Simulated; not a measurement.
# BaY2NiF5, BLYP: a self-consistent calculation at fixed positions

Program: an electronic-structure code (development build), plane waves with its own PAW datasets. The cell is a known structure type with other elements put in, at an estimated volume. It was generated, and needn't be a real material.

## Input

Lengths are in Å, energies in eV and positions fractional. Keys for the starting density, mixing and convergence are left out.

```yaml
crystal:
  lattice:
    - [0.0, 6.00694592, 0.0]
    - [3.92156302, 0.0, 0.0]
    - [1.96078201, 3.00347346, -5.9031989]
  atoms:
    - { symbol: Ba, position: [0.5, 0.0, 0.0] }
    - { symbol: "Y", position: [0.2027, 0.2027, 0.5946] }
    - { symbol: "Y", position: [0.7973, 0.7973, 0.4054] }
    - { symbol: Ni, position: [0.0, 0.5, 0.0] }
    - { symbol: F, position: [0.3895, 0.6487, 0.7026] }
    - { symbol: F, position: [0.9079, 0.6487, 0.7026] }
    - { symbol: F, position: [0.6105, 0.3513, 0.2974] }
    - { symbol: F, position: [0.0921, 0.3513, 0.2974] }
    - { symbol: F, position: [0.0, 0.0, 0.0] }
kpoints:
  mp_grid: { grid: [4, 5, 3], shift: [0.0, 0.0, 0.0] }
magnetization:
  spin_polarized: false
scf:
  occupations: { method: tetrahedron }
  lower_state_search: "off"
hamiltonian:
  pseudopotentials: { kind: paw }
  xc: blyp
basis:
  ecutwfc: 420
```

## Result

- Free energy: -23599.8681 eV per cell, -2622.2076 eV per atom (its zero depends on the PAW datasets)
- Valence electrons: 85
- k-points at the start of the run: 31
- Spin: not polarised

Electrons near each atom are the smooth valence density's integral over a sphere (radii in Å: Ba 1.40, Y 1.40, Ni 1.38, F 0.96). The spheres may overlap, only waves up to 11 Å⁻¹ are summed, and the values aren't ionic charges.

| Atom | Electrons |
|---|---|
| Ba 1 | 7.42 |
| Y 2 | 8.87 |
| Y 3 | 8.87 |
| Ni 4 | 17.83 |
| F 5 | 6.72 |
| F 6 | 6.72 |
| F 7 | 6.72 |
| F 8 | 6.72 |
| F 9 | 6.78 |

Long-wave Fourier components of the smooth valence density, as its integral over the cell times exp(-iG·r), in electrons:

| h k l | d, Å | Re | Im |
|---|---|---|---|
| 0 0 1 | 5.903 | 8.20 | 0.00 |
| 1 0 1 | 5.354 | 21.7 | 0.00 |
| 1 0 0 | 5.354 | 21.7 | 0.00 |
| 0 1 1 | 3.722 | -14.7 | 0.00 |
| 0 1 0 | 3.722 | -14.7 | 0.00 |
| 1 0 2 | 3.292 | 5.91 | 0.00 |
| 1 0 -1 | 3.292 | 5.90 | 0.00 |
| 1 1 1 | 3.284 | -2.71 | 0.00 |
| 1 -1 0 | 3.284 | -2.71 | 0.00 |
| 2 0 1 | 3.003 | 11.5 | 0.00 |
| 0 0 2 | 2.952 | 8.21 | 0.00 |
| 1 1 0 | 2.870 | -19.1 | 0.00 |
| 1 1 2 | 2.870 | -19.1 | 0.00 |
| 1 -1 1 | 2.870 | -19.1 | 0.00 |

This state isn't known to be the ground state.
